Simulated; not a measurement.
# LaPd2PS4, a composed functional: a self-consistent calculation at fixed positions

Program: an electronic-structure code (development build), plane waves with its own PAW datasets. The cell is a known structure type with other elements put in, at an estimated volume. It was generated, and needn't be a real material.

## Input

Lengths are in Å, energies in eV and positions fractional. Keys for the starting density, mixing and convergence are left out.

```yaml
crystal:
  lattice:
    - [-3.178571, 3.178571, 3.90647]
    - [3.178571, -3.178571, 3.90647]
    - [3.178571, 3.178571, -3.90647]
  atoms:
    - { symbol: La, position: [0.5, 0.5, 0.0] }
    - { symbol: Pd, position: [0.75, 0.25, 0.5] }
    - { symbol: Pd, position: [0.25, 0.75, 0.5] }
    - { symbol: P, position: [0.0, 0.0, 0.0] }
    - { symbol: S, position: [0.32111, 0.32111, 0.36262] }
    - { symbol: S, position: [0.67889, 0.04151, 0.0] }
    - { symbol: S, position: [0.95849, 0.95849, 0.63738] }
    - { symbol: S, position: [0.04151, 0.67889, 0.0] }
kpoints:
  mp_grid: { grid: [4, 4, 4], shift: [0.0, 0.0, 0.0] }
magnetization:
  spin_polarized: false
scf:
  occupations: { method: gaussian, width: 0.1615 }
  lower_state_search: "off"
hamiltonian:
  pseudopotentials: { kind: paw }
  xc:
    exchange: { pbe: { weight: 1.0, kappa: 0.762, mu: 0.1296 } }
    correlation: pbesol
basis:
  ecutwfc: 420
```

## Result

- Free energy: -24280.7550 eV per cell, -3035.0944 eV per atom (its zero depends on the PAW datasets)
- Energy extrapolated to zero smearing: -24280.7522 eV per cell
- Valence electrons: 76
- k-points at the start of the run: 13
- Spin: not polarised

Electrons near each atom are the smooth valence density's integral over a sphere (radii in Å: La 1.40, Pd 1.40, P 1.39, S 1.32). The spheres may overlap, only waves up to 11 Å⁻¹ are summed, and the values aren't ionic charges.

| Atom | Electrons |
|---|---|
| La 1 | 8.08 |
| Pd 2 | 17.30 |
| Pd 3 | 17.30 |
| P 4 | 6.19 |
| S 5 | 5.65 |
| S 6 | 5.65 |
| S 7 | 5.65 |
| S 8 | 5.65 |

Long-wave Fourier components of the smooth valence density, as its integral over the cell times exp(-iG·r), in electrons:

| h k l | d, Å | Re | Im |
|---|---|---|---|
| 1 0 0 | 4.931 | 0.92 | 0.00 |
| 0 1 0 | 4.931 | 0.92 | 0.00 |
| 0 1 -1 | 4.931 | 0.92 | 0.00 |
| 1 0 -1 | 4.931 | 0.92 | 0.00 |
| 0 0 1 | 4.495 | -17.0 | 0.00 |
| 1 -1 0 | 4.495 | -17.0 | 0.00 |
| 1 1 -1 | 3.906 | -21.9 | 0.00 |
| 1 -1 1 | 3.179 | 23.3 | 0.00 |
| 1 -1 -1 | 3.179 | 23.3 | 0.00 |
| 0 2 -1 | 2.949 | 28.1 | -8.14 |
| 1 1 0 | 2.949 | 28.1 | 8.14 |
| 1 1 -2 | 2.949 | 28.1 | 8.14 |
| 2 0 -1 | 2.949 | 28.1 | -8.14 |
| 0 1 -2 | 2.672 | -3.39 | 4.50 |

This state isn't known to be the ground state.
